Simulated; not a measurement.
# TiS, a composed functional: a self-consistent calculation at fixed positions

Program: an electronic-structure code (development build), plane waves with its own PAW datasets. The cell is a known structure type with other elements put in, at an estimated volume. It was generated, and needn't be a real material.

## Input

Lengths are in Å, energies in eV and positions fractional. Keys for the starting density, mixing and convergence are left out.

```yaml
crystal:
  lattice:
    - [0.0, 2.590102, 2.590102]
    - [2.590102, 0.0, 2.590102]
    - [2.590102, 2.590102, 0.0]
  atoms:
    - { symbol: Ti, position: [0.0, 0.0, 0.0], spin: 1.0 }
    - { symbol: S, position: [0.5, 0.5, 0.5], spin: 0.0 }
kpoints:
  mp_grid: { grid: [6, 6, 6], shift: [0, 0, 0] }
magnetization:
  spin_polarized: true
scf:
  occupations: { method: fermi_dirac }
hamiltonian:
  pseudopotentials: { kind: paw }
  xc: { exchange: pbe, correlation: pbe, exx: { coeff: 0.376 } }
basis:
  ecutwfc: 420
```

## Result

- Free energy: -3405.5359 eV per cell, -1702.7680 eV per atom (its zero depends on the PAW datasets)
- Energy extrapolated to zero smearing: -3405.5359 eV per cell
- Valence electrons: 18
- k-points at the start of the run: 16
- Spin: collinear
- Total spin moment of the cell: about 2.0 μB

Electrons near each atom are the smooth valence density's integral over a sphere (radii in Å: Ti 1.40, S 1.32). The spheres may overlap, only waves up to 11 Å⁻¹ are summed, and the values aren't ionic charges. The spin moments are the program's own, from other spheres that don't overlap.

| Atom | Electrons | Spin moment, μB |
|---|---|---|
| Ti 1 | 10.81 | 1.56 |
| S 2 | 5.58 | 0.04 |

Long-wave Fourier components of the smooth valence density, as the integral over the cell of the density times exp(-iG·r), in electrons:

| h k l | d, Å | Re | Im |
|---|---|---|---|
| 0 0 1 | 2.991 | 4.63 | 0.00 |
| 0 1 0 | 2.991 | 4.63 | 0.00 |
| 1 0 0 | 2.991 | 4.63 | 0.00 |
| 1 1 1 | 2.991 | 4.69 | 0.00 |
| 0 1 1 | 2.590 | 8.46 | 0.00 |
| 1 0 1 | 2.590 | 8.46 | 0.00 |
| 1 1 0 | 2.590 | 8.46 | 0.00 |
| 0 1 -1 | 1.831 | 4.73 | 0.00 |
| 1 0 -1 | 1.831 | 4.73 | 0.00 |
| 1 1 2 | 1.831 | 4.93 | 0.00 |
| 1 -1 0 | 1.831 | 4.73 | 0.00 |
| 1 2 1 | 1.831 | 4.93 | 0.00 |
| 2 1 1 | 1.831 | 4.93 | 0.00 |
| 0 1 2 | 1.562 | 3.35 | 0.00 |

This state isn't known to be the ground state. A hybrid can settle in a wrong state on a partly filled d or f shell, so these values are doubtful.
